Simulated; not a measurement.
# GdAs, PBE +U with spin-orbit coupling: a self-consistent calculation at fixed positions

Program: an electronic-structure code (development build), plane waves with its own PAW datasets. The cell is a known structure type with other elements put in, at an estimated volume. It was generated, and needn't be a real material.

## Input

Lengths are in Å, energies in eV and positions fractional. Keys for the starting density, mixing and convergence are left out.

```yaml
crystal:
  lattice:
    - [0.0, 2.87213952, 2.87213952]
    - [2.87213952, 0.0, 2.87213952]
    - [2.87213952, 2.87213952, 0.0]
  atoms:
    - { symbol: Gd, position: [0.0, 0.0, 0.0] }
    - { symbol: As, position: [0.5, 0.5, 0.5] }
kpoints:
  mp_grid: { grid: [5, 5, 5], shift: [0.0, 0.0, 0.0] }
magnetization:
  noncollinear: true
  spin_orbit: true
scf:
  occupations: { method: fermi_dirac, width: 0.0524 }
hamiltonian:
  pseudopotentials: { kind: paw_fr }
  xc: pbe
  hubbard:
    projectors: all-electron-ortho-atomic
    sites: [{ species: Gd, l: f, u_eff: 7.06 }]
basis:
  ecutwfc: 420
```

## Result

- Free energy: -14193.3637 eV per cell, -7096.6819 eV per atom (its zero depends on the PAW datasets)
- Energy extrapolated to zero smearing: -14193.3458 eV per cell
- Valence electrons: 33
- k-points at the start of the run: 63 (the crystal's symmetry wasn't imposed)
- Spin: spinor wavefunctions, with every site's spin moment under 0.01 μB

Electrons near each atom are the smooth valence density's integral over a sphere (radii in Å: Gd 1.40, As 1.40). The spheres may overlap, only waves up to 11 Å⁻¹ are summed, and the values aren't ionic charges.

| Atom | Electrons |
|---|---|
| Gd 1 | 15.93 |
| As 2 | 14.24 |

Eigenvalues of the Hubbard occupation matrices (spin and orbital together):

- Gd 1 4f: 0.00 0.00 0.00 0.00 0.00 0.00 0.80 0.80 0.99 0.99 0.99 0.99 1.00 1.00

Long-wave Fourier components of the smooth valence density, as its integral over the cell times exp(-iG·r), in electrons:

| h k l | d, Å | Re | Im |
|---|---|---|---|
| 1 1 1 | 3.317 | 0.66 | 0.00 |
| 0 0 1 | 3.317 | 0.66 | 0.00 |
| 0 1 0 | 3.317 | 0.66 | 0.00 |
| 1 0 0 | 3.317 | 0.66 | 0.00 |
| 0 1 1 | 2.872 | 20.0 | 0.00 |
| 1 0 1 | 2.872 | 20.0 | 0.00 |
| 1 1 0 | 2.872 | 20.0 | 0.00 |
| 1 2 1 | 2.031 | 14.0 | 0.00 |
| 2 1 1 | 2.031 | 14.0 | 0.00 |
| 0 1 -1 | 2.031 | 14.0 | 0.00 |
| 1 0 -1 | 2.031 | 14.0 | 0.00 |
| 1 1 2 | 2.031 | 14.0 | 0.00 |
| 1 -1 0 | 2.031 | 14.0 | 0.00 |
| 0 2 1 | 1.732 | -0.88 | 0.00 |

A later search on this cell and these settings reached a lower state, so the state above isn't the ground state.
